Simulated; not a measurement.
# Ir4Lu4Si4, PBEsol: a self-consistent calculation at fixed positions

Program: an electronic-structure code (development build), plane waves with its own PAW datasets. The cell is disordered. It was generated, and needn't be a real material.

## Input

Lengths are in Å, energies in eV and positions fractional. Keys for the starting density, mixing and convergence are left out.

```yaml
crystal:
  lattice:
    - [4.7948, -0.238156, -0.741994]
    - [-0.406679, 5.696635, -2.1603]
    - [1.690414, 0.089254, 7.341341]
  atoms:
    - { symbol: Ir, position: [0.689698, 0.154022, 0.01211] }
    - { symbol: Ir, position: [0.254955, 0.364006, 0.158274] }
    - { symbol: Ir, position: [0.826173, 0.585632, 0.300338] }
    - { symbol: Ir, position: [0.198016, 0.965922, 0.200104] }
    - { symbol: Lu, position: [0.714614, 0.205099, 0.658131] }
    - { symbol: Lu, position: [0.185368, 0.026191, 0.804586] }
    - { symbol: Lu, position: [0.67248, 0.713064, 0.701627] }
    - { symbol: Lu, position: [0.146455, 0.561269, 0.883328] }
    - { symbol: Si, position: [0.402749, 0.770007, 0.39011] }
    - { symbol: Si, position: [0.605484, 0.665907, 0.063831] }
    - { symbol: Si, position: [0.821482, 0.209084, 0.317149] }
    - { symbol: Si, position: [0.095609, 0.480574, 0.510228] }
kpoints:
  mp_grid: { grid: [4, 3, 3], shift: [0.0, 0.0, 0.5] }
magnetization:
  spin_polarized: false
scf:
  occupations: { method: fermi_dirac, width: 0.0305 }
  lower_state_search: "off"
hamiltonian:
  pseudopotentials: { kind: paw }
  xc: pbesol
basis:
  ecutwfc: 420
```

## Result

- Free energy: -108128.3540 eV per cell, -9010.6962 eV per atom (its zero depends on the PAW datasets)
- Energy extrapolated to zero smearing: -108128.3375 eV per cell
- Valence electrons: 184
- k-points at the start of the run: 19
- Spin: not polarised

Electrons near each atom are the smooth valence density's integral over a sphere (radii in Å: Ir 1.40, Lu 1.40, Si 1.40). The spheres may overlap, only waves up to 11 Å⁻¹ are summed, and the values aren't ionic charges.

| Atom | Electrons |
|---|---|
| Ir 1 | 16.16 |
| Ir 2 | 16.34 |
| Ir 3 | 16.44 |
| Ir 4 | 16.08 |
| Lu 5 | 23.18 |
| Lu 6 | 23.23 |
| Lu 7 | 23.29 |
| Lu 8 | 23.29 |
| Si 9 | 3.74 |
| Si 10 | 3.66 |
| Si 11 | 4.19 |
| Si 12 | 3.86 |

Long-wave Fourier components of the smooth valence density, as its integral over the cell times exp(-iG·r), in electrons:

| h k l | d, Å | Re | Im |
|---|---|---|---|
| 0 0 1 | 7.050 | 25.0 | 29.2 |
| 0 1 0 | 5.720 | -0.36 | -5.23 |
| 0 1 -1 | 5.461 | 7.08 | -19.6 |
| 1 0 0 | 4.842 | 11.0 | 2.27 |
| 1 0 1 | 4.099 | -4.99 | -38.7 |
| 1 0 -1 | 3.892 | 23.1 | -28.7 |
| 0 1 1 | 3.839 | -2.73 | 4.45 |
| 1 -1 1 | 3.768 | -17.1 | -2.67 |
| 1 -1 0 | 3.760 | -9.40 | -9.69 |
| 1 1 0 | 3.634 | -3.50 | -4.69 |
| 0 1 -2 | 3.610 | 13.2 | -2.13 |
| 0 0 2 | 3.525 | -45.2 | -7.90 |
| 1 1 -1 | 3.494 | 0.23 | 8.33 |
| 0 2 -1 | 3.042 | -6.94 | 8.69 |

This state isn't known to be the ground state.
